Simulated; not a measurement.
# Hg2Ti2, a composed functional: a self-consistent calculation at fixed positions

Program: an electronic-structure code (development build), plane waves with its own PAW datasets. The cell is strained, with displaced atoms. It was generated, and needn't be a real material.

## Input

Lengths are in Å, energies in eV and positions fractional. Keys for the starting density, mixing and convergence are left out.

```yaml
crystal:
  lattice:
    - [5.790071, 0.120887, 0.098471]
    - [0.060444, 3.008638, -0.049326]
    - [0.066122, -0.066243, 4.143725]
  atoms:
    - { symbol: Hg, position: [0.017325, 0.010177, 0.002891] }
    - { symbol: Hg, position: [0.509319, 0.033606, 0.010515] }
    - { symbol: Ti, position: [0.251137, 0.505023, 0.490195] }
    - { symbol: Ti, position: [0.746617, 0.499632, 0.507034] }
kpoints:
  mp_grid: { grid: [3, 6, 4], shift: [0.0, 0.0, 0.0] }
magnetization:
  spin_polarized: false
scf:
  occupations: { method: methfessel_paxton, width: 0.0243 }
  lower_state_search: "off"
hamiltonian:
  pseudopotentials: { kind: paw }
  xc:
    exchange: { pbe: { weight: 1.0, kappa: 0.671, mu: 0.2651 } }
    correlation: lyp
basis:
  ecutwfc: 420
```

## Result

- Free energy: -32749.9081 eV per cell, -8187.4770 eV per atom (its zero depends on the PAW datasets)
- Energy extrapolated to zero smearing: -32749.9080 eV per cell
- Valence electrons: 64
- k-points at the start of the run: 38
- Spin: not polarised

Electrons near each atom are the smooth valence density's integral over a sphere (radii in Å: Hg 1.40, Ti 1.40). The spheres may overlap, only waves up to 11 Å⁻¹ are summed, and the values aren't ionic charges.

| Atom | Electrons |
|---|---|
| Hg 1 | 18.87 |
| Hg 2 | 18.88 |
| Ti 3 | 10.87 |
| Ti 4 | 10.84 |

Long-wave Fourier components of the smooth valence density, as its integral over the cell times exp(-iG·r), in electrons:

| h k l | d, Å | Re | Im |
|---|---|---|---|
| 1 0 0 | 5.784 | -0.36 | -0.88 |
| 0 0 1 | 4.140 | 12.7 | -1.46 |
| 1 0 1 | 3.422 | -0.64 | -0.04 |
| 1 0 -1 | 3.314 | 1.02 | -1.33 |
| 0 1 0 | 3.006 | 10.2 | -3.23 |
| 2 0 0 | 2.892 | 9.83 | -4.26 |
| 1 1 0 | 2.714 | 0.67 | 1.09 |
| 1 -1 0 | 2.623 | 0.08 | -2.17 |
| 0 1 -1 | 2.472 | 32.7 | -2.25 |
| 2 0 1 | 2.410 | 31.5 | -3.89 |
| 0 1 1 | 2.394 | 31.3 | -3.60 |
| 2 0 -1 | 2.334 | 30.5 | -2.33 |
| 1 1 -1 | 2.285 | -0.85 | 0.46 |
| 1 -1 1 | 2.261 | 0.63 | -1.37 |

This state isn't known to be the ground state.
